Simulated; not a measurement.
# ZnLu, LDA: a self-consistent calculation at fixed positions

Program: an electronic-structure code (development build), plane waves with its own PAW datasets. The cell is a known structure type with other elements put in, then strained and with its atoms displaced. It was generated, and needn't be a real material.

## Input

Lengths are in Å, energies in eV and positions fractional. Keys for the starting density, mixing and convergence are left out.

```yaml
crystal:
  lattice:
    - [3.383173, 0.031718, 0.009938]
    - [0.031718, 3.166512, -0.05576]
    - [0.009938, -0.05576, 3.182175]
  atoms:
    - { symbol: Zn, position: [0.054101, 0.992015, 0.041872] }
    - { symbol: Lu, position: [0.457213, 0.531044, 0.526079] }
kpoints:
  mp_grid: { grid: [5, 6, 6], shift: [0.5, 0.5, 0.0] }
magnetization:
  spin_polarized: false
scf:
  occupations: { method: fermi_dirac }
  lower_state_search: "off"
hamiltonian:
  pseudopotentials: { kind: paw }
  xc: lda
basis:
  ecutwfc: 420
```

## Result

- Free energy: -17739.3803 eV per cell, -8869.6902 eV per atom (its zero depends on the PAW datasets)
- Energy extrapolated to zero smearing: -17739.3511 eV per cell
- Valence electrons: 37
- k-points at the start of the run: 90
- Spin: not polarised

Electrons near each atom are the smooth valence density's integral over a sphere (radii in Å: Zn 1.40, Lu 1.40). The spheres may overlap, only waves up to 11 Å⁻¹ are summed, and the values aren't ionic charges.

| Atom | Electrons |
|---|---|
| Zn 1 | 11.72 |
| Lu 2 | 23.25 |

Long-wave Fourier components of the smooth valence density, as its integral over the cell times exp(-iG·r), in electrons:

| h k l | d, Å | Re | Im |
|---|---|---|---|
| 1 0 0 | 3.383 | -9.22 | -7.95 |
| 0 0 1 | 3.181 | -9.10 | 0.62 |
| 0 1 0 | 3.165 | -8.68 | 3.90 |
| 1 1 0 | 2.334 | 21.2 | -0.99 |
| 1 0 1 | 2.325 | 20.1 | -2.55 |
| 1 0 -1 | 2.310 | 20.0 | 5.43 |
| 1 -1 0 | 2.289 | 19.2 | 3.64 |
| 0 1 -1 | 2.284 | 20.9 | 1.74 |
| 0 1 1 | 2.205 | 19.6 | -6.27 |
| 1 1 -1 | 1.901 | -5.60 | -2.96 |
| 1 -1 1 | 1.885 | -6.58 | -7.10 |
| 1 1 1 | 1.863 | -6.59 | -2.04 |
| 1 -1 -1 | 1.832 | -3.50 | -7.44 |
| 2 0 0 | 1.691 | 13.0 | 1.85 |

This state isn't known to be the ground state.
